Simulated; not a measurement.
# NaSe2Ga, PBE: a self-consistent calculation at fixed positions

Program: an electronic-structure code (development build), plane waves with its own PAW datasets. The cell is a known structure type with other elements put in, then strained and with its atoms displaced. It was generated, and needn't be a real material.

## Input

Lengths are in Å, energies in eV and positions fractional. Keys for the starting density, mixing and convergence are left out.

```yaml
crystal:
  lattice:
    - [3.602273, 0.119002, -0.049595]
    - [-1.698078, 3.045014, 0.122629]
    - [-1.853728, 1.173378, 7.018823]
  atoms:
    - { symbol: Na, position: [0.499706, 0.511754, 0.497769] }
    - { symbol: Se, position: [0.26177, 0.738214, 0.792746] }
    - { symbol: Se, position: [0.755885, 0.270035, 0.223752] }
    - { symbol: Ga, position: [0.012052, 0.998153, 0.998494] }
kpoints:
  mp_grid: { grid: [6, 6, 3], shift: [0.0, 0.5, 0.0] }
magnetization:
  spin_polarized: false
scf:
  occupations: { method: gaussian, width: 0.0485 }
  lower_state_search: "off"
hamiltonian:
  pseudopotentials: { kind: paw }
  xc: pbe
basis:
  ecutwfc: 420
```

## Result

- Free energy: -16210.0306 eV per cell, -4052.5076 eV per atom (its zero depends on the PAW datasets)
- Energy extrapolated to zero smearing: -16210.0306 eV per cell
- Valence electrons: 54
- k-points at the start of the run: 54
- Spin: not polarised

Electrons near each atom are the smooth valence density's integral over a sphere (radii in Å: Na 1.40, Se 1.40, Ga 1.40). The spheres may overlap, only waves up to 11 Å⁻¹ are summed, and the values aren't ionic charges.

| Atom | Electrons |
|---|---|
| Na 1 | 8.37 |
| Se 2 | 15.20 |
| Se 3 | 15.17 |
| Ga 4 | 12.11 |

Long-wave Fourier components of the smooth valence density, as the integral over the cell of the density times exp(-iG·r), in electrons:

| h k l | d, Å | Re | Im |
|---|---|---|---|
| 0 0 1 | 6.949 | 9.97 | -0.37 |
| 0 0 2 | 3.475 | -4.87 | 2.62 |
| 1 0 0 | 3.170 | 2.07 | -0.69 |
| 1 0 -1 | 3.058 | -5.93 | -0.79 |
| 0 1 0 | 3.035 | 0.23 | 0.65 |
| 0 1 1 | 3.018 | -6.06 | 1.50 |
| 1 -1 -1 | 3.014 | 0.19 | -1.33 |
| 1 -1 0 | 2.861 | -5.70 | 0.34 |
| 1 0 1 | 2.736 | 34.7 | -2.59 |
| 1 -1 -2 | 2.678 | 33.9 | 0.81 |
| 0 1 -1 | 2.592 | 33.2 | -0.05 |
| 0 1 2 | 2.562 | -4.26 | 1.36 |
| 1 0 -2 | 2.534 | -5.81 | -0.99 |
| 1 -1 1 | 2.386 | -4.13 | -0.67 |

This state isn't known to be the ground state.
